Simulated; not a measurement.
# Nb2S2C, RPBE: a self-consistent calculation at fixed positions

Program: an electronic-structure code (development build), plane waves with its own PAW datasets. The cell is strained, with displaced atoms. It was generated, and needn't be a real material.

## Input

Lengths are in Å, energies in eV and positions fractional. Keys for the starting density, mixing and convergence are left out.

```yaml
crystal:
  lattice:
    - [1.622787, 2.844466, 0.027352]
    - [-1.61839, 2.841928, 0.000893]
    - [0.067134, -1.853185, 8.709141]
  atoms:
    - { symbol: Nb, position: [0.358154, 0.398671, 0.12824] }
    - { symbol: Nb, position: [0.663651, 0.594434, 0.865789] }
    - { symbol: S, position: [0.227388, 0.231736, 0.695976] }
    - { symbol: S, position: [0.791759, 0.815064, 0.31429] }
    - { symbol: C, position: [0.065366, 0.969602, 0.032694] }
kpoints:
  mp_grid: { grid: [6, 6, 2], shift: [0.5, 0.0, 0.0] }
magnetization:
  spin_polarized: false
scf:
  occupations: { method: gaussian, width: 0.0205 }
  lower_state_search: "off"
hamiltonian:
  pseudopotentials: { kind: paw }
  xc: rpbe
basis:
  ecutwfc: 420
```

## Result

- Free energy: -11184.5185 eV per cell, -2236.9037 eV per atom (its zero depends on the PAW datasets)
- Energy extrapolated to zero smearing: -11184.5182 eV per cell
- Valence electrons: 42
- k-points at the start of the run: 36
- Spin: not polarised

Electrons near each atom are the smooth valence density's integral over a sphere (radii in Å: Nb 1.40, S 1.32, C 1.06). The spheres may overlap, only waves up to 11 Å⁻¹ are summed, and the values aren't ionic charges.

| Atom | Electrons |
|---|---|
| Nb 1 | 12.09 |
| Nb 2 | 11.65 |
| S 3 | 5.59 |
| S 4 | 5.43 |
| C 5 | 4.18 |

Long-wave Fourier components of the smooth valence density, as its integral over the cell times exp(-iG·r), in electrons:

| h k l | d, Å | Re | Im |
|---|---|---|---|
| 0 0 1 | 8.717 | 15.8 | -0.35 |
| 0 0 2 | 4.359 | -4.49 | -0.93 |
| 0 0 3 | 2.906 | -3.96 | -2.40 |
| 1 1 -1 | 2.824 | -7.51 | 0.69 |
| 1 0 0 | 2.807 | -4.18 | -0.53 |
| 0 1 0 | 2.795 | -6.85 | 0.02 |
| 1 1 0 | 2.784 | -1.94 | 0.40 |
| 0 1 -1 | 2.756 | -4.07 | 1.35 |
| 1 0 -1 | 2.744 | 0.35 | -0.59 |
| 1 0 1 | 2.605 | -6.27 | -0.97 |
| 1 1 -2 | 2.598 | -5.49 | 0.82 |
| 0 1 1 | 2.576 | -5.85 | -1.04 |
| 1 1 1 | 2.508 | 12.3 | -1.63 |
| 0 1 -2 | 2.487 | 9.92 | 0.86 |

This state isn't known to be the ground state.
